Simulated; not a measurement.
# IYbBi2O7SnNb, r2SCAN: a self-consistent calculation at fixed positions

Program: an electronic-structure code (development build), plane waves with its own PAW datasets. The cell is a stack of two films. It was generated, and needn't be a real material.

## Input

Lengths are in Å, energies in eV and positions fractional. Keys for the starting density, mixing and convergence are left out.

```yaml
crystal:
  lattice:
    - [3.790958, 0.004904, 0.005285]
    - [0.004904, 3.792954, -0.013868]
    - [0.019221, -0.050437, 13.805685]
  atoms:
    - { symbol: I, position: [0.067584, 0.239313, 0.073913] }
    - { symbol: Yb, position: [0.063233, 0.252379, 0.423785] }
    - { symbol: Bi, position: [0.566381, 0.724709, 0.248891] }
    - { symbol: Bi, position: [0.563104, 0.717121, 0.594005] }
    - { symbol: O, position: [0.559284, 0.232882, 0.327942] }
    - { symbol: O, position: [0.05943, 0.703201, 0.323778] }
    - { symbol: O, position: [0.555781, 0.198317, 0.520128] }
    - { symbol: O, position: [0.058122, 0.741687, 0.511876] }
    - { symbol: Sn, position: [0.781937, 0.655978, 0.911537] }
    - { symbol: Nb, position: [0.253165, 0.19007, 0.768629] }
    - { symbol: O, position: [0.272182, 0.192247, 0.907174] }
    - { symbol: O, position: [0.759028, 0.17876, 0.764723] }
    - { symbol: O, position: [0.281836, 0.673881, 0.768443] }
kpoints:
  mp_grid: { grid: [5, 5, 2], shift: [0.0, 0.0, 0.0] }
magnetization:
  spin_polarized: false
scf:
  occupations: { method: fermi_dirac }
  lower_state_search: standard
hamiltonian:
  pseudopotentials: { kind: paw }
  xc: r2scan
basis:
  ecutwfc: 500
```

## Result

- Free energy: -60741.2342 eV per cell, -4672.4026 eV per atom (its zero depends on the PAW datasets)
- Energy extrapolated to zero smearing: -60741.0981 eV per cell
- Valence electrons: 140
- k-points at the start of the run: 26
- Spin: not polarised

Electrons near each atom are the smooth valence density's integral over a sphere (radii in Å: I 1.40, Yb 1.40, Bi 1.40, O 0.95, Sn 1.40, Nb 1.40). The spheres may overlap, only waves up to 11 Å⁻¹ are summed, and the values aren't ionic charges.

| Atom | Electrons |
|---|---|
| I 1 | 15.18 |
| Yb 2 | 22.25 |
| Bi 3 | 12.85 |
| Bi 4 | 12.92 |
| O 5 | 5.78 |
| O 6 | 5.79 |
| O 7 | 5.79 |
| O 8 | 5.78 |
| Sn 9 | 11.97 |
| Nb 10 | 12.66 |
| O 11 | 5.71 |
| O 12 | 5.89 |
| O 13 | 5.91 |

Long-wave Fourier components of the smooth valence density, as its integral over the cell times exp(-iG·r), in electrons:

| h k l | d, Å | Re | Im |
|---|---|---|---|
| 0 0 1 | 13.805 | -16.0 | 0.58 |
| 0 0 2 | 6.903 | 3.95 | 21.9 |
| 0 0 3 | 4.602 | -6.50 | -9.76 |
| 0 1 0 | 3.793 | -3.15 | -16.1 |
| 1 0 0 | 3.791 | 10.6 | -8.31 |
| 0 1 -1 | 3.664 | 2.46 | -2.20 |
| 1 0 1 | 3.658 | 4.71 | -7.83 |
| 1 0 -1 | 3.653 | 0.78 | 11.1 |
| 0 1 1 | 3.651 | -4.59 | 2.25 |
| 0 0 4 | 3.451 | 5.99 | -10.1 |
| 0 1 -2 | 3.334 | -13.6 | -11.1 |
| 1 0 2 | 3.327 | 25.2 | 14.0 |
| 1 0 -2 | 3.319 | 17.6 | -13.7 |
| 0 1 2 | 3.314 | 11.2 | -15.9 |

This state isn't known to be the ground state.
